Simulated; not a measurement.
# ZrC5O5F, a composed functional: a self-consistent calculation at fixed positions

Program: an electronic-structure code (development build), plane waves with its own PAW datasets. The system is an isolated atom, molecule or cluster in a periodic box.

## Input

Lengths are in Å, energies in eV and positions fractional. Keys for the starting density, mixing and convergence are left out.

```yaml
crystal:
  lattice:
    - [14.646058, 0.0, 0.0]
    - [0.0, 14.646058, 0.0]
    - [0.0, 0.0, 14.646058]
  atoms:
    - { symbol: Zr, position: [0.5, 0.5, 0.5] }
    - { symbol: C, position: [0.659514279, 0.5, 0.5] }
    - { symbol: O, position: [0.738033701, 0.5, 0.5] }
    - { symbol: C, position: [0.5, 0.659514279, 0.5] }
    - { symbol: O, position: [0.5, 0.738033701, 0.5] }
    - { symbol: C, position: [0.340485721, 0.5, 0.5] }
    - { symbol: O, position: [0.261966299, 0.5, 0.5] }
    - { symbol: C, position: [0.5, 0.340485721, 0.5] }
    - { symbol: O, position: [0.5, 0.261966299, 0.5] }
    - { symbol: C, position: [0.5, 0.5, 0.659514279] }
    - { symbol: O, position: [0.5, 0.5, 0.738033701] }
    - { symbol: F, position: [0.5, 0.5, 0.342877879] }
kpoints:
  mp_grid: { grid: [1, 1, 1], shift: [0.0, 0.0, 0.0] }
magnetization:
  spin_polarized: true
scf:
  occupations: { method: gaussian, width: 0.0126 }
hamiltonian:
  pseudopotentials: { kind: paw }
  xc: { exchange: r2scan, correlation: pbe }
basis:
  ecutwfc: 500
```

## Result

- Free energy: -9098.5710 eV per cell, -758.2142 eV per atom (its zero depends on the PAW datasets)
- Energy extrapolated to zero smearing: -9098.5710 eV per cell
- Valence electrons: 69
- k-points at the start of the run: 1
- Spin: collinear
- Total spin moment of the cell: about 3.0 μB

Electrons near each atom are the smooth valence density's integral over a sphere (radii in Å: Zr 1.40, C 1.06, O 0.95, F 0.96). The spheres may overlap, only waves up to 11 Å⁻¹ are summed, and the values aren't ionic charges. The spin moments are the program's own, from other spheres that don't overlap.

| Atom | Electrons | Spin moment, μB |
|---|---|---|
| Zr 1 | 10.03 | 0.58 |
| C 2 | 4.74 | 0.02 |
| O 3 | 5.99 | 0.06 |
| C 4 | 4.74 | 0.02 |
| O 5 | 5.99 | 0.06 |
| C 6 | 4.74 | 0.02 |
| O 7 | 5.99 | 0.06 |
| C 8 | 4.74 | 0.02 |
| O 9 | 5.99 | 0.06 |
| C 10 | 4.76 | 0.03 |
| O 11 | 6.00 | 0.09 |
| F 12 | 6.67 | 0.09 |

Long-wave Fourier components of the smooth valence density, as its integral over the cell times exp(-iG·r), in electrons:

| h k l | d, Å | Re | Im |
|---|---|---|---|
| 0 0 1 | 14.646 | -56.9 | 3.14 |
| 0 1 0 | 14.646 | -53.0 | 0.00 |
| 1 0 0 | 14.646 | -53.0 | 0.00 |
| 0 1 1 | 10.356 | 41.4 | -3.04 |
| 0 1 -1 | 10.356 | 41.4 | 3.04 |
| 1 0 1 | 10.356 | 41.4 | -3.04 |
| 1 0 -1 | 10.356 | 41.4 | 3.04 |
| 1 1 0 | 10.356 | 37.6 | 0.00 |
| 1 -1 0 | 10.356 | 37.6 | 0.00 |
| 1 1 1 | 8.456 | -26.4 | 2.94 |
| 1 1 -1 | 8.456 | -26.4 | -2.94 |
| 1 -1 1 | 8.456 | -26.4 | 2.94 |
| 1 -1 -1 | 8.456 | -26.4 | -2.94 |
| 0 0 2 | 7.323 | 37.2 | 2.26 |

This state isn't known to be the ground state.
